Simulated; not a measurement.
# Ba2Br2F2, r2SCAN: a self-consistent calculation at fixed positions

Program: an electronic-structure code (development build), plane waves with its own PAW datasets. The cell is a slab in vacuum. It was generated, and needn't be a real material.

## Input

Lengths are in Å, energies in eV and positions fractional. Keys for the starting density, mixing and convergence are left out.

```yaml
crystal:
  lattice:
    - [7.128779, 0.0, 0.0]
    - [0.108544, 4.364782, 0.0]
    - [0.0, 0.0, 20.03871785]
  atoms:
    - { symbol: Ba, position: [0.22289, 0.291326, 0.54782038] }
    - { symbol: Ba, position: [0.844819, 0.745163, 0.42417884] }
    - { symbol: Br, position: [0.608155, 0.277175, 0.57582117] }
    - { symbol: Br, position: [0.382742, 0.756285, 0.44208665] }
    - { symbol: F, position: [0.992069, 0.760431, 0.54609751] }
    - { symbol: F, position: [0.973899, 0.222524, 0.44047024] }
kpoints:
  mp_grid: { grid: [3, 4, 1], shift: [0.5, 0.5, 0.0] }
magnetization:
  spin_polarized: false
scf:
  occupations: { method: fermi_dirac }
  lower_state_search: "off"
hamiltonian:
  pseudopotentials: { kind: paw }
  xc: r2scan
efield:
  axis: 3
  dipole_correction: true
basis:
  ecutwfc: 500
```

## Result

- Free energy: -19145.8629 eV per cell, -3190.9771 eV per atom (its zero depends on the PAW datasets)
- Energy extrapolated to zero smearing: -19145.8629 eV per cell
- Valence electrons: 48
- k-points at the start of the run: 6
- Spin: not polarised

Electrons near each atom are the smooth valence density's integral over a sphere (radii in Å: Ba 1.40, Br 1.40, F 0.96). The spheres may overlap, only waves up to 11 Å⁻¹ are summed, and the values aren't ionic charges.

| Atom | Electrons |
|---|---|
| Ba 1 | 7.37 |
| Ba 2 | 7.36 |
| Br 3 | 6.14 |
| Br 4 | 6.13 |
| F 5 | 6.70 |
| F 6 | 6.76 |

Long-wave Fourier components of the smooth valence density, as the integral over the cell of the density times exp(-iG·r), in electrons:

| h k l | d, Å | Re | Im |
|---|---|---|---|
| 0 0 1 | 20.039 | -43.7 | -1.30 |
| 0 0 2 | 10.019 | 32.2 | 2.04 |
| 1 0 0 | 7.127 | 9.78 | -0.02 |
| 1 0 1 | 6.715 | -7.46 | -2.04 |
| 1 0 -1 | 6.715 | -11.3 | 3.22 |
| 0 0 3 | 6.680 | -16.9 | -1.88 |
| 1 0 2 | 5.807 | 4.68 | 2.16 |
| 1 0 -2 | 5.807 | 11.5 | -6.18 |
| 0 0 4 | 5.010 | 2.21 | 0.83 |
| 1 0 3 | 4.873 | -1.74 | -0.51 |
| 1 0 -3 | 4.873 | -10.2 | 7.62 |
| 0 1 0 | 4.365 | -0.72 | 0.33 |
| 0 1 1 | 4.265 | 4.36 | -1.37 |
| 0 1 -1 | 4.265 | -3.11 | 0.73 |

This state isn't known to be the ground state.
